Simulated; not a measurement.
# Li4Ga4S8, RPBE: a self-consistent calculation at fixed positions

Program: an electronic-structure code (development build), plane waves with its own PAW datasets. The cell is a known structure type with other elements put in, at an estimated volume, with no exact symmetry. It was generated, and needn't be a real material.

## Input

Lengths are in Å, energies in eV and positions fractional. Keys for the starting density, mixing and convergence are left out.

```yaml
crystal:
  lattice:
    - [6.52650116, -0.03724168, 0.05651667]
    - [-0.04497197, 7.80717799, 0.04237846]
    - [0.05408092, 0.03358202, 6.22054804]
  atoms:
    - { symbol: Li, position: [0.419633, 0.129932, 0.112825] }
    - { symbol: Li, position: [0.594076, 0.858126, 0.62668] }
    - { symbol: Li, position: [0.0915, 0.63446, 0.625752] }
    - { symbol: Li, position: [0.908791, 0.352537, 0.126575] }
    - { symbol: Ga, position: [0.076812, 0.124472, 0.606156] }
    - { symbol: Ga, position: [0.92394, 0.876047, 0.133179] }
    - { symbol: Ga, position: [0.434151, 0.628973, 0.123079] }
    - { symbol: Ga, position: [0.579761, 0.363283, 0.626059] }
    - { symbol: S, position: [0.096008, 0.637966, 0.995359] }
    - { symbol: S, position: [0.911504, 0.353722, 0.515178] }
    - { symbol: S, position: [0.405114, 0.13009, 0.511758] }
    - { symbol: S, position: [0.589979, 0.865205, 0.004772] }
    - { symbol: S, position: [0.066605, 0.126301, 0.995945] }
    - { symbol: S, position: [0.939134, 0.884625, 0.498263] }
    - { symbol: S, position: [0.440242, 0.620042, 0.491616] }
    - { symbol: S, position: [0.575385, 0.38636, 0.004131] }
kpoints:
  mp_grid: { grid: [3, 3, 3], shift: [0.5, 0.5, 0.5] }
magnetization:
  spin_polarized: false
scf:
  occupations: { method: gaussian, width: 0.1282 }
  lower_state_search: "off"
hamiltonian:
  pseudopotentials: { kind: paw }
  xc: rpbe
basis:
  ecutwfc: 420
```

## Result

- Free energy: -23236.3265 eV per cell, -1452.2704 eV per atom (its zero depends on the PAW datasets)
- Energy extrapolated to zero smearing: -23236.3265 eV per cell
- Valence electrons: 112
- k-points at the start of the run: 14
- Spin: not polarised

Electrons near each atom are the smooth valence density's integral over a sphere (radii in Å: Li 1.40, Ga 1.40, S 1.32). The spheres may overlap, only waves up to 11 Å⁻¹ are summed, and the values aren't ionic charges.

| Atom | Electrons |
|---|---|
| Li 1 | 2.92 |
| Li 2 | 3.01 |
| Li 3 | 2.96 |
| Li 4 | 3.05 |
| Ga 5 | 12.50 |
| Ga 6 | 12.23 |
| Ga 7 | 12.37 |
| Ga 8 | 12.24 |
| S 9 | 5.39 |
| S 10 | 5.51 |
| S 11 | 5.48 |
| S 12 | 5.47 |
| S 13 | 5.44 |
| S 14 | 5.52 |
| S 15 | 5.43 |
| S 16 | 5.46 |

Long-wave Fourier components of the smooth valence density, as the integral over the cell of the density times exp(-iG·r), in electrons:

| h k l | d, Å | Re | Im |
|---|---|---|---|
| 0 1 0 | 7.806 | 1.38 | -0.60 |
| 1 0 0 | 6.525 | -0.14 | 0.97 |
| 0 0 1 | 6.220 | -0.92 | -0.61 |
| 1 -1 0 | 5.035 | 23.9 | 0.31 |
| 1 1 0 | 4.978 | 24.7 | -1.51 |
| 0 1 1 | 4.891 | 16.1 | 18.2 |
| 0 1 -1 | 4.839 | -19.2 | 19.7 |
| 1 0 1 | 4.542 | -1.38 | 0.29 |
| 1 0 -1 | 4.463 | -2.03 | 1.12 |
| 1 -1 1 | 3.926 | 7.35 | 5.63 |
| 1 1 1 | 3.926 | 5.58 | 6.75 |
| 0 2 0 | 3.903 | -4.40 | -0.37 |
| 1 -1 -1 | 3.901 | -8.83 | 10.5 |
| 1 1 -1 | 3.849 | -6.44 | 8.53 |

This state isn't known to be the ground state.
